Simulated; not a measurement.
# B5H9, r2SCAN: a self-consistent calculation at fixed positions

Program: an electronic-structure code (development build), plane waves with its own PAW datasets. The cell is strained, with displaced atoms. It was generated, and needn't be a real material.

## Input

Lengths are in Å, energies in eV and positions fractional. Keys for the starting density, mixing and convergence are left out.

```yaml
crystal:
  lattice:
    - [0.005157, 0.063714, 5.294213]
    - [3.377359, -3.52989, 2.608141]
    - [3.704734, 3.862421, -2.601278]
  atoms:
    - { symbol: B, position: [0.212438, 0.99643, 0.999197] }
    - { symbol: H, position: [0.094674, 0.333584, 0.331528] }
    - { symbol: H, position: [0.41393, 0.672108, 0.33093] }
    - { symbol: H, position: [0.08643, 0.676676, 0.665751] }
    - { symbol: H, position: [0.770496, 0.328438, 0.676576] }
    - { symbol: H, position: [0.420197, 0.013859, 0.002791] }
    - { symbol: B, position: [0.997875, 0.169082, 0.173592] }
    - { symbol: B, position: [0.171621, 0.827829, 0.169346] }
    - { symbol: B, position: [0.000996, 0.831424, 0.82506] }
    - { symbol: B, position: [0.820011, 0.183388, 0.82566] }
    - { symbol: H, position: [0.9605, 0.003905, 0.265976] }
    - { symbol: H, position: [0.962799, 0.736101, 0.997172] }
    - { symbol: H, position: [0.710195, 0.995334, 0.727364] }
    - { symbol: H, position: [0.697896, 0.261722, 0.996308] }
kpoints:
  mp_grid: { grid: [4, 4, 4], shift: [0.0, 0.0, 0.0] }
magnetization:
  spin_polarized: false
scf:
  occupations: { method: fermi_dirac }
  lower_state_search: "off"
hamiltonian:
  pseudopotentials: { kind: paw }
  xc: r2scan
basis:
  ecutwfc: 500
```

## Result

- Free energy: -925.8468 eV per cell, -66.1319 eV per atom (its zero depends on the PAW datasets)
- Energy extrapolated to zero smearing: -925.8468 eV per cell
- Valence electrons: 24
- k-points at the start of the run: 36
- Spin: not polarised

Electrons near each atom are the smooth valence density's integral over a sphere (radii in Å: B 1.15, H 0.66). The spheres may overlap, only waves up to 11 Å⁻¹ are summed, and the values aren't ionic charges.

| Atom | Electrons |
|---|---|
| B 1 | 3.88 |
| H 2 | 0.73 |
| H 3 | 0.71 |
| H 4 | 0.77 |
| H 5 | 0.76 |
| H 6 | 0.82 |
| B 7 | 3.62 |
| B 8 | 3.61 |
| B 9 | 3.70 |
| B 10 | 3.58 |
| H 11 | 0.78 |
| H 12 | 0.76 |
| H 13 | 0.79 |
| H 14 | 0.77 |

Long-wave Fourier components of the smooth valence density, as its integral over the cell times exp(-iG·r), in electrons:

| h k l | d, Å | Re | Im |
|---|---|---|---|
| 0 0 1 | 5.369 | 7.41 | 0.10 |
| 0 1 0 | 4.900 | 7.09 | -0.06 |
| 1 0 0 | 4.359 | 7.63 | -1.22 |
| 1 1 -1 | 4.264 | 7.41 | -1.36 |
| 1 1 0 | 4.236 | 7.52 | -1.13 |
| 1 0 -1 | 4.234 | 7.34 | -1.29 |
| 0 1 -1 | 3.715 | 4.69 | -0.01 |
| 0 1 1 | 3.530 | 4.53 | -0.12 |
| 1 0 1 | 2.901 | -1.93 | -1.03 |
| 1 1 -2 | 2.844 | -1.95 | -0.98 |
| 1 1 1 | 2.819 | -1.57 | -0.93 |
| 1 0 -2 | 2.792 | -1.78 | -1.06 |
| 1 -1 0 | 2.744 | -1.70 | -1.08 |
| 1 2 -1 | 2.697 | -1.45 | -0.74 |

This state isn't known to be the ground state.
